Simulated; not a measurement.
# Au2Pt2Mg2, PBE: a self-consistent calculation at fixed positions

Program: an electronic-structure code (development build), plane waves with its own PAW datasets. The cell is a known structure type with other elements put in, at an estimated volume. It was generated, and needn't be a real material.

## Input

Lengths are in Å, energies in eV and positions fractional. Keys for the starting density, mixing and convergence are left out.

```yaml
crystal:
  lattice:
    - [3.961801, 0.0, 0.0]
    - [0.0, 3.961801, 0.0]
    - [0.0, 0.0, 6.239261]
  atoms:
    - { symbol: Au, position: [0.0, 0.0, 0.0] }
    - { symbol: Au, position: [0.5, 0.5, 0.0] }
    - { symbol: Pt, position: [0.5, 0.0, 0.665] }
    - { symbol: Pt, position: [0.0, 0.5, 0.335] }
    - { symbol: Mg, position: [0.5, 0.0, 0.25] }
    - { symbol: Mg, position: [0.0, 0.5, 0.75] }
kpoints:
  mp_grid: { grid: [5, 5, 3], shift: [0.0, 0.0, 0.0] }
magnetization:
  spin_polarized: false
scf:
  occupations: { method: gaussian, width: 0.1318 }
  lower_state_search: "off"
hamiltonian:
  pseudopotentials: { kind: paw }
  xc: pbe
basis:
  ecutwfc: 420
```

## Result

- Free energy: -55192.9608 eV per cell, -9198.8268 eV per atom (its zero depends on the PAW datasets)
- Energy extrapolated to zero smearing: -55192.9472 eV per cell
- Valence electrons: 94
- k-points at the start of the run: 12
- Spin: not polarised

Electrons near each atom are the smooth valence density's integral over a sphere (radii in Å: Au 1.40, Pt 1.40, Mg 1.40). The spheres may overlap, only waves up to 11 Å⁻¹ are summed, and the values aren't ionic charges.

| Atom | Electrons |
|---|---|
| Au 1 | 18.16 |
| Au 2 | 18.16 |
| Pt 3 | 16.88 |
| Pt 4 | 16.88 |
| Mg 5 | 9.56 |
| Mg 6 | 9.56 |

Long-wave Fourier components of the smooth valence density, as its integral over the cell times exp(-iG·r), in electrons:

| h k l | d, Å | Re | Im |
|---|---|---|---|
| 0 0 1 | 6.239 | 17.4 | 0.00 |
| 0 1 1 | 3.345 | 0.00 | 5.62 |
| 0 1 -1 | 3.345 | 0.00 | -5.62 |
| 1 0 1 | 3.345 | 0.00 | -5.62 |
| 1 0 -1 | 3.345 | 0.00 | 5.62 |
| 0 0 2 | 3.120 | -1.14 | 0.00 |
| 1 1 0 | 2.801 | -12.1 | 0.00 |
| 1 -1 0 | 2.801 | -12.1 | 0.00 |
| 1 1 1 | 2.556 | 29.1 | 0.00 |
| 1 1 -1 | 2.556 | 29.1 | 0.00 |
| 1 -1 1 | 2.556 | 29.1 | 0.00 |
| 1 -1 -1 | 2.556 | 29.1 | 0.00 |
| 0 1 2 | 2.451 | 0.00 | -15.3 |
| 0 1 -2 | 2.451 | 0.00 | 15.3 |

This state isn't known to be the ground state.
